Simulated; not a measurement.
# Bi2Tb2, r2SCAN: a self-consistent calculation at fixed positions

Program: an electronic-structure code (development build), plane waves with its own PAW datasets. The cell is a crystal's, with a point defect. It was generated, and needn't be a real material.

## Input

Lengths are in Å, energies in eV and positions fractional. Keys for the starting density, mixing and convergence are left out.

```yaml
crystal:
  lattice:
    - [-3.226294, -0.039377, 3.252274]
    - [3.090314, 0.019443, 3.116295]
    - [0.05882, 6.288938, -0.019934]
  atoms:
    - { symbol: Bi, position: [0.998449, 0.017385, 0.004602] }
    - { symbol: Tb, position: [0.510549, 0.554674, 0.512736] }
    - { symbol: Bi, position: [0.999432, 0.986577, 0.492097] }
    - { symbol: Tb, position: [0.511621, 0.511005, 0.000476] }
kpoints:
  mp_grid: { grid: [4, 4, 3], shift: [0.5, 0.5, 0.0] }
magnetization:
  spin_polarized: false
scf:
  occupations: { method: fermi_dirac, width: 0.0471 }
hamiltonian:
  pseudopotentials: { kind: paw }
  xc: r2scan
basis:
  ecutwfc: 500
```

## Result

- Free energy: -44725.7194 eV per cell, -11181.4298 eV per atom (its zero depends on the PAW datasets)
- Energy extrapolated to zero smearing: -44725.6704 eV per cell
- Valence electrons: 68
- k-points at the start of the run: 24
- Spin: not polarised

Electrons near each atom are the smooth valence density's integral over a sphere (radii in Å: Bi 1.40, Tb 1.40). The spheres may overlap, only waves up to 11 Å⁻¹ are summed, and the values aren't ionic charges.

| Atom | Electrons |
|---|---|
| Bi 1 | 13.02 |
| Tb 2 | 16.90 |
| Bi 3 | 13.03 |
| Tb 4 | 16.87 |

Long-wave Fourier components of the smooth valence density, as its integral over the cell times exp(-iG·r), in electrons:

| h k l | d, Å | Re | Im |
|---|---|---|---|
| 0 0 1 | 6.288 | 0.06 | 0.28 |
| 1 0 0 | 4.580 | -7.24 | 2.22 |
| 0 1 0 | 4.388 | -6.55 | 5.66 |
| 1 0 -1 | 3.733 | 0.03 | 1.95 |
| 1 0 1 | 3.672 | -0.09 | -1.62 |
| 0 1 1 | 3.614 | -1.14 | -7.04 |
| 0 1 -1 | 3.584 | -0.45 | -3.63 |
| 1 1 0 | 3.182 | 39.7 | -6.66 |
| 1 -1 0 | 3.156 | 40.1 | 3.58 |
| 0 0 2 | 3.144 | 40.8 | -1.62 |
| 1 1 -1 | 2.846 | 0.49 | 1.23 |
| 1 -1 -1 | 2.842 | 0.68 | -1.85 |
| 1 1 1 | 2.833 | 1.21 | 1.66 |
| 1 -1 1 | 2.800 | 0.18 | -1.32 |

This state isn't known to be the ground state.
